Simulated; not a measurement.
# Ag2Ti2S4, PBE +U with spin-orbit coupling: a self-consistent calculation at fixed positions

Program: an electronic-structure code (development build), plane waves with its own PAW datasets. The cell is a known structure type with other elements put in, at an estimated volume. It was generated, and needn't be a real material.

## Input

Lengths are in Å, energies in eV and positions fractional. Keys for the starting density, mixing and convergence are left out.

```yaml
crystal:
  lattice:
    - [0.0, 5.643281, 0.0]
    - [5.643281, 0.0, 0.0]
    - [2.821641, 2.821641, -5.048452]
  atoms:
    - { symbol: Ag, position: [0.0, 0.0, 0.0] }
    - { symbol: Ag, position: [0.75, 0.25, 0.5] }
    - { symbol: Ti, position: [0.5, 0.5, 0.0], spin: 1, spin_axis: [0.43848, 0.43848, -0.78452] }
    - { symbol: Ti, position: [0.25, 0.75, 0.5], spin: -1, spin_axis: [0.43848, 0.43848, -0.78452] }
    - { symbol: S, position: [0.375, 0.429, 0.75] }
    - { symbol: S, position: [0.571, 0.125, 0.25] }
    - { symbol: S, position: [0.875, 0.821, 0.75] }
    - { symbol: S, position: [0.179, 0.625, 0.25] }
kpoints:
  mp_grid: { grid: [4, 4, 4], shift: [0.0, 0.0, 0.0] }
magnetization:
  noncollinear: true
  spin_orbit: true
scf:
  occupations: { method: fermi_dirac, width: 0.0219 }
hamiltonian:
  pseudopotentials: { kind: paw_fr }
  xc: pbe
  hubbard:
    projectors: all-electron-ortho-atomic
    sites: [{ species: Ti, l: d, u_eff: 5.35 }]
basis:
  ecutwfc: 420
```

## Result

- Free energy: -23789.5127 eV per cell, -2973.6891 eV per atom (its zero depends on the PAW datasets)
- Energy extrapolated to zero smearing: -23789.5127 eV per cell
- Valence electrons: 86
- k-points at the start of the run: 40
- Spin: spinor wavefunctions
- Total spin moment of the cell: about (1.4, -1.4, 0.0) μB

Electrons near each atom are the smooth valence density's integral over a sphere (radii in Å: Ag 1.40, Ti 1.40, S 1.32). The spheres may overlap, only waves up to 11 Å⁻¹ are summed, and the values aren't ionic charges. The spin moments are the program's own, under a smooth weight round each atom that overlaps its neighbours', so an atom can show some of a neighbour's spin and they needn't add up to the total.

| Atom | Electrons | Spin moment (x, y, z), μB |
|---|---|---|
| Ag 1 | 18.05 | 0.00, 0.00, 0.00 |
| Ag 2 | 18.05 | 0.00, 0.00, 0.00 |
| Ti 3 | 11.54 | 0.58, -0.58, 0.00 |
| Ti 4 | 11.54 | 0.58, -0.58, 0.00 |
| S 5 | 5.70 | 0.02, -0.02, 0.00 |
| S 6 | 5.70 | 0.02, -0.02, 0.00 |
| S 7 | 5.70 | 0.02, -0.02, 0.00 |
| S 8 | 5.70 | 0.02, -0.02, 0.00 |

Eigenvalues of the Hubbard occupation matrices (spin and orbital together):

- Ti 3 3d: 0.08 0.11 0.14 0.19 0.20 0.20 0.22 0.26 0.26 0.95
- Ti 4 3d: 0.08 0.11 0.14 0.19 0.20 0.20 0.22 0.26 0.26 0.95

Long-wave Fourier components of the smooth valence density, as its integral over the cell times exp(-iG·r), in electrons:

| h k l | d, Å | Re | Im |
|---|---|---|---|
| 0 1 1 | 4.926 | 4.40 | 4.40 |
| 1 0 1 | 4.926 | 4.40 | -4.40 |
| 0 1 0 | 4.926 | 4.40 | -4.40 |
| 1 0 0 | 4.926 | 4.40 | 4.40 |
| 1 1 2 | 3.131 | 41.0 | -10.9 |
| 1 -1 1 | 3.131 | 41.0 | 10.9 |
| 1 -1 -1 | 3.131 | 41.0 | -10.9 |
| 1 1 0 | 3.131 | 41.0 | 10.9 |
| 0 1 2 | 2.891 | 6.40 | -6.40 |
| 1 0 2 | 2.891 | 6.40 | 6.40 |
| 0 1 -1 | 2.891 | 6.40 | 6.40 |
| 1 0 -1 | 2.891 | 6.40 | -6.40 |
| 0 2 1 | 2.822 | 29.5 | 0.00 |
| 2 0 1 | 2.822 | 29.5 | 0.00 |

This state isn't known to be the ground state.
